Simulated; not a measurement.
# Pd5I2Al, r2SCAN: a self-consistent calculation at fixed positions

Program: an electronic-structure code (development build), plane waves with its own PAW datasets. The cell is strained, with displaced atoms. It was generated, and needn't be a real material.

## Input

Lengths are in Å, energies in eV and positions fractional. Keys for the starting density, mixing and convergence are left out.

```yaml
crystal:
  lattice:
    - [-0.00302, 4.048184, 0.003013]
    - [4.051476, -0.00302, -0.000136]
    - [2.024556, 2.01531, -9.772954]
  atoms:
    - { symbol: Pd, position: [0.965313, 0.964815, 0.028136] }
    - { symbol: I, position: [0.182734, 0.159419, 0.649055] }
    - { symbol: I, position: [0.797075, 0.856136, 0.370628] }
    - { symbol: Pd, position: [0.493084, 0.075824, 0.842919] }
    - { symbol: Pd, position: [0.063662, 0.597078, 0.811648] }
    - { symbol: Pd, position: [0.355929, 0.898237, 0.172566] }
    - { symbol: Pd, position: [0.894576, 0.446528, 0.195654] }
    - { symbol: Al, position: [0.521923, 0.53257, 0.010682] }
kpoints:
  mp_grid: { grid: [5, 5, 2], shift: [0.5, 0.5, 0.5] }
magnetization:
  spin_polarized: false
scf:
  occupations: { method: fermi_dirac }
  lower_state_search: "off"
hamiltonian:
  pseudopotentials: { kind: paw }
  xc: r2scan
basis:
  ecutwfc: 500
```

## Result

- Free energy: -50526.7634 eV per cell, -6315.8454 eV per atom (its zero depends on the PAW datasets)
- Energy extrapolated to zero smearing: -50526.6932 eV per cell
- Valence electrons: 127
- k-points at the start of the run: 25
- Spin: not polarised

Electrons near each atom are the smooth valence density's integral over a sphere (radii in Å: Pd 1.40, I 1.40, Al 1.40). The spheres may overlap, only waves up to 11 Å⁻¹ are summed, and the values aren't ionic charges.

| Atom | Electrons |
|---|---|
| Pd 1 | 17.73 |
| I 2 | 15.24 |
| I 3 | 15.17 |
| Pd 4 | 17.50 |
| Pd 5 | 17.44 |
| Pd 6 | 17.66 |
| Pd 7 | 17.58 |
| Al 8 | 2.30 |

Long-wave Fourier components of the smooth valence density, as its integral over the cell times exp(-iG·r), in electrons:

| h k l | d, Å | Re | Im |
|---|---|---|---|
| 0 0 1 | 9.774 | 28.8 | -3.06 |
| 0 0 2 | 4.887 | -26.0 | -2.40 |
| 0 1 1 | 3.967 | 23.3 | 4.40 |
| 0 1 0 | 3.967 | 25.6 | 7.95 |
| 1 0 0 | 3.965 | 22.3 | -4.68 |
| 1 0 1 | 3.963 | 25.5 | -6.28 |
| 1 0 -1 | 3.441 | -16.4 | 0.34 |
| 0 1 2 | 3.441 | 2.66 | 0.39 |
| 0 1 -1 | 3.441 | -9.06 | 4.44 |
| 1 0 2 | 3.436 | -16.1 | -0.20 |
| 0 0 3 | 3.258 | -16.8 | -4.80 |
| 1 -1 0 | 2.866 | -12.1 | -12.4 |
| 1 1 1 | 2.861 | -11.2 | -8.47 |
| 1 0 -2 | 2.814 | 18.6 | 14.8 |

This state isn't known to be the ground state.
